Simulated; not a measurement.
# Pd5La, a composed functional: a self-consistent calculation at fixed positions

Program: an electronic-structure code (development build), plane waves with its own PAW datasets. The cell is a known structure type with other elements put in, at an estimated volume. It was generated, and needn't be a real material.

## Input

Lengths are in Å, energies in eV and positions fractional. Keys for the starting density, mixing and convergence are left out.

```yaml
crystal:
  lattice:
    - [5.30161717, 0.0, 0.0]
    - [-2.65080858, 4.59133571, 0.0]
    - [0.0, 0.0, 4.28687321]
  atoms:
    - { symbol: Pd, position: [0.5, 0.0, 0.5] }
    - { symbol: Pd, position: [0.5, 0.5, 0.5] }
    - { symbol: Pd, position: [0.0, 0.5, 0.5] }
    - { symbol: Pd, position: [0.3333, 0.6667, 0.0] }
    - { symbol: Pd, position: [0.6666, 0.3333, 0.0] }
    - { symbol: La, position: [0.0, 0.0, 0.0] }
kpoints:
  mp_grid: { grid: [4, 4, 4], shift: [0.0, 0.0, 0.0] }
magnetization:
  spin_polarized: false
scf:
  occupations: { method: fermi_dirac, width: 0.1053 }
  lower_state_search: "off"
hamiltonian:
  pseudopotentials: { kind: paw }
  xc: { exchange: r2scan, correlation: pbesol }
basis:
  ecutwfc: 500
```

## Result

- Free energy: -41248.4520 eV per cell, -6874.7420 eV per atom (its zero depends on the PAW datasets)
- Energy extrapolated to zero smearing: -41248.3927 eV per cell
- Valence electrons: 101
- k-points at the start of the run: 21
- Spin: not polarised

Electrons near each atom are the smooth valence density's integral over a sphere (radii in Å: Pd 1.40, La 1.40). The spheres may overlap, only waves up to 11 Å⁻¹ are summed, and the values aren't ionic charges.

| Atom | Electrons |
|---|---|
| Pd 1 | 17.56 |
| Pd 2 | 17.56 |
| Pd 3 | 17.56 |
| Pd 4 | 17.56 |
| Pd 5 | 17.56 |
| La 6 | 8.18 |

Long-wave Fourier components of the smooth valence density, as its integral over the cell times exp(-iG·r), in electrons:

| h k l | d, Å | Re | Im |
|---|---|---|---|
| 0 1 0 | 4.591 | -22.9 | 0.00 |
| 1 0 0 | 4.591 | -22.9 | 0.00 |
| 1 -1 0 | 4.591 | -22.9 | 0.00 |
| 0 0 1 | 4.287 | -8.00 | 0.00 |
| 0 1 1 | 3.133 | 4.27 | 0.00 |
| 0 1 -1 | 3.133 | 4.27 | 0.00 |
| 1 0 1 | 3.133 | 4.26 | 0.00 |
| 1 0 -1 | 3.133 | 4.26 | 0.00 |
| 1 -1 1 | 3.133 | 4.26 | 0.00 |
| 1 -1 -1 | 3.133 | 4.26 | 0.00 |
| 1 1 0 | 2.651 | 13.4 | 0.01 |
| 1 -2 0 | 2.651 | 13.4 | 0.01 |
| 2 -1 0 | 2.651 | 13.4 | 0.01 |
| 0 2 0 | 2.296 | 20.0 | 0.00 |

This state isn't known to be the ground state.
